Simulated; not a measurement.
# S2OsSc6, r2SCAN: a self-consistent calculation at fixed positions

Program: an electronic-structure code (development build), plane waves with its own PAW datasets. The cell is a known structure type with other elements put in, then strained and with its atoms displaced. It was generated, and needn't be a real material.

## Input

Lengths are in Å, energies in eV and positions fractional. Keys for the starting density, mixing and convergence are left out.

```yaml
crystal:
  lattice:
    - [7.317207, 0.010521, -0.013954]
    - [-3.649492, 6.381356, 0.03174]
    - [-0.00707, 0.014486, 3.756624]
  atoms:
    - { symbol: S, position: [0.34249, 0.681627, 0.015925] }
    - { symbol: S, position: [0.66055, 0.343921, 0.992658] }
    - { symbol: Os, position: [0.996937, 0.978581, 0.503958] }
    - { symbol: Sc, position: [0.60676, 0.995762, 0.510818] }
    - { symbol: Sc, position: [0.398245, 0.37679, 0.510584] }
    - { symbol: Sc, position: [0.984649, 0.598606, 0.487338] }
    - { symbol: Sc, position: [0.230494, 0.9834, 0.993889] }
    - { symbol: Sc, position: [0.776039, 0.790069, 0.996892] }
    - { symbol: Sc, position: [0.998245, 0.250722, 0.005641] }
kpoints:
  mp_grid: { grid: [3, 3, 5], shift: [0.5, 0.5, 0.5] }
magnetization:
  spin_polarized: false
scf:
  occupations: { method: cold, width: 0.0487 }
  lower_state_search: "off"
hamiltonian:
  pseudopotentials: { kind: paw }
  xc: r2scan
basis:
  ecutwfc: 500
```

## Result

- Free energy: -26060.4434 eV per cell, -2895.6048 eV per atom (its zero depends on the PAW datasets)
- Energy extrapolated to zero smearing: -26060.4438 eV per cell
- Valence electrons: 94
- k-points at the start of the run: 23
- Spin: not polarised

Electrons near each atom are the smooth valence density's integral over a sphere (radii in Å: S 1.32, Os 1.40, Sc 1.40). The spheres may overlap, only waves up to 11 Å⁻¹ are summed, and the values aren't ionic charges.

| Atom | Electrons |
|---|---|
| S 1 | 5.35 |
| S 2 | 5.37 |
| Os 3 | 15.30 |
| Sc 4 | 9.48 |
| Sc 5 | 9.45 |
| Sc 6 | 9.52 |
| Sc 7 | 9.88 |
| Sc 8 | 10.07 |
| Sc 9 | 9.65 |

Long-wave Fourier components of the smooth valence density, as its integral over the cell times exp(-iG·r), in electrons:

| h k l | d, Å | Re | Im |
|---|---|---|---|
| 0 1 0 | 6.386 | 16.0 | 2.13 |
| 1 0 0 | 6.357 | 15.4 | 1.54 |
| 1 -1 0 | 6.341 | 13.9 | -2.54 |
| 0 0 1 | 3.756 | -4.01 | 0.67 |
| 1 1 0 | 3.685 | 1.56 | 4.88 |
| 1 -2 0 | 3.675 | 3.63 | 1.73 |
| 2 -1 0 | 3.659 | 0.79 | -3.03 |
| 0 1 1 | 3.249 | -0.17 | 1.18 |
| 1 -1 -1 | 3.242 | -2.59 | 1.55 |
| 1 0 1 | 3.235 | -0.72 | -2.00 |
| 1 0 -1 | 3.233 | -0.29 | 0.17 |
| 0 1 -1 | 3.227 | -1.32 | -1.14 |
| 1 -1 1 | 3.222 | -1.94 | 3.52 |
| 0 2 0 | 3.193 | 9.15 | 8.54 |

This state isn't known to be the ground state.
